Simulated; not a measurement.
# MoNi4, PBEsol with spin-orbit coupling: a self-consistent calculation at fixed positions

Program: an electronic-structure code (development build), plane waves with its own PAW datasets. The cell is strained, with displaced atoms. It was generated, and needn't be a real material.

## Input

Lengths are in Å, energies in eV and positions fractional. Keys for the starting density, mixing and convergence are left out.

```yaml
crystal:
  lattice:
    - [0.004536, 0.004731, 3.502279]
    - [2.84107, -2.828187, 1.750983]
    - [2.84203, 2.833683, -1.743703]
  atoms:
    - { symbol: Mo, position: [0.011543, 0.004555, 0.005403] }
    - { symbol: Ni, position: [0.385841, 0.81771, 0.587828] }
    - { symbol: Ni, position: [0.208545, 0.38323, 0.806281] }
    - { symbol: Ni, position: [0.614235, 0.186447, 0.402108] }
    - { symbol: Ni, position: [0.805332, 0.578333, 0.183543] }
kpoints:
  mp_grid: { grid: [6, 5, 5], shift: [0.5, 0.5, 0.0] }
magnetization:
  noncollinear: true
  spin_orbit: true
scf:
  occupations: { method: fermi_dirac }
hamiltonian:
  pseudopotentials: { kind: paw_fr }
  xc: pbesol
basis:
  ecutwfc: 420
```

## Result

- Free energy: -28120.1481 eV per cell, -5624.0296 eV per atom (its zero depends on the PAW datasets)
- Energy extrapolated to zero smearing: -28120.0648 eV per cell
- Valence electrons: 86
- k-points at the start of the run: 75
- Spin: spinor wavefunctions, with every site's spin moment under 0.01 μB

Electrons near each atom are the smooth valence density's integral over a sphere (radii in Å: Mo 1.40, Ni 1.38). The spheres may overlap, only waves up to 11 Å⁻¹ are summed, and the values aren't ionic charges.

| Atom | Electrons |
|---|---|
| Mo 1 | 13.06 |
| Ni 2 | 18.12 |
| Ni 3 | 18.15 |
| Ni 4 | 18.19 |
| Ni 5 | 18.15 |

Long-wave Fourier components of the smooth valence density, as the integral over the cell of the density times exp(-iG·r), in electrons:

| h k l | d, Å | Re | Im |
|---|---|---|---|
| 0 0 1 | 4.017 | -4.14 | -0.78 |
| 0 1 0 | 4.009 | -2.71 | -3.46 |
| 1 1 0 | 2.985 | -5.75 | -2.56 |
| 1 0 0 | 2.983 | -4.73 | -0.90 |
| 1 0 -1 | 2.978 | -6.04 | 1.06 |
| 1 1 -1 | 2.976 | -6.27 | 0.76 |
| 0 1 1 | 2.841 | -9.15 | 0.03 |
| 0 1 -1 | 2.833 | -10.5 | -2.16 |
| 1 1 1 | 2.061 | -7.94 | -2.53 |
| 1 0 1 | 2.058 | 46.9 | -0.06 |
| 1 2 0 | 2.056 | 46.6 | 3.05 |
| 1 -1 -1 | 2.054 | 46.4 | -4.59 |
| 1 -1 0 | 2.054 | -8.37 | -1.52 |
| 1 0 -2 | 2.054 | -7.56 | 1.58 |

This state isn't known to be the ground state.
